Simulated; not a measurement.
# CsPF6, a composed functional: a self-consistent calculation at fixed positions

Program: an electronic-structure code (development build), plane waves with its own PAW datasets. The cell is a known structure type with other elements put in, at an estimated volume. It was generated, and needn't be a real material.

## Input

Lengths are in Å, energies in eV and positions fractional. Keys for the starting density, mixing and convergence are left out.

```yaml
crystal:
  lattice:
    - [3.899703, 2.251496, 2.717231]
    - [-3.899703, 2.251496, 2.717231]
    - [0.0, -4.502993, 2.717231]
  atoms:
    - { symbol: Cs, position: [0.5, 0.5, 0.5] }
    - { symbol: P, position: [0.0, 0.0, 0.0] }
    - { symbol: F, position: [0.1993, 0.2839, 0.9179] }
    - { symbol: F, position: [0.9179, 0.1993, 0.2839] }
    - { symbol: F, position: [0.2839, 0.9179, 0.1993] }
    - { symbol: F, position: [0.8007, 0.7161, 0.0821] }
    - { symbol: F, position: [0.0821, 0.8007, 0.7161] }
    - { symbol: F, position: [0.7161, 0.0821, 0.8007] }
kpoints:
  mp_grid: { grid: [2, 2, 2], shift: [0, 0, 0] }
magnetization:
  spin_polarized: false
scf:
  occupations: { method: fermi_dirac, width: 0.0661 }
hamiltonian:
  pseudopotentials: { kind: paw }
  xc: { preset: r2scan0, exx: 0.251 }
basis:
  ecutwfc: 500
```

## Result

The hybrid ran on the mesh above. Its free energy and density were then corrected to a 4×4×4 mesh, by adding the change that an r2SCAN run showed between the two meshes.

- Free energy: -11303.6052 eV per cell, -1412.9506 eV per atom (its zero depends on the PAW datasets)
- Valence electrons: 56
- k-points at the start of the run: 4
- Spin: not polarised

Electrons near each atom are the smooth valence density's integral over a sphere (radii in Å: Cs 1.40, P 1.39, F 0.96). The spheres may overlap, only waves up to 11 Å⁻¹ are summed, and the values aren't ionic charges.

| Atom | Electrons |
|---|---|
| Cs 1 | 6.69 |
| P 2 | 5.69 |
| F 3 | 6.69 |
| F 4 | 6.69 |
| F 5 | 6.69 |
| F 6 | 6.69 |
| F 7 | 6.69 |
| F 8 | 6.69 |

Long-wave Fourier components of the smooth valence density, as the integral over the cell of the density times exp(-iG·r), in electrons:

| h k l | d, Å | Re | Im |
|---|---|---|---|
| 0 0 1 | 5.201 | 9.68 | 0.00 |
| 0 1 0 | 5.201 | 9.68 | 0.00 |
| 1 0 0 | 5.201 | 9.68 | 0.00 |
| 0 1 -1 | 3.900 | 6.63 | 0.00 |
| 1 0 -1 | 3.900 | 6.63 | 0.00 |
| 1 -1 0 | 3.900 | 6.63 | 0.00 |
| 1 1 0 | 3.490 | 6.15 | 0.00 |
| 0 1 1 | 3.490 | 6.15 | 0.00 |
| 1 0 1 | 3.490 | 6.15 | 0.00 |
| 1 1 -1 | 3.120 | 4.54 | 0.00 |
| 1 -1 1 | 3.120 | 4.54 | 0.00 |
| 1 -1 -1 | 3.120 | 4.54 | 0.00 |
| 1 1 1 | 2.717 | -26.5 | 0.00 |
| 0 0 2 | 2.600 | -9.08 | 0.00 |

This state isn't known to be the ground state.
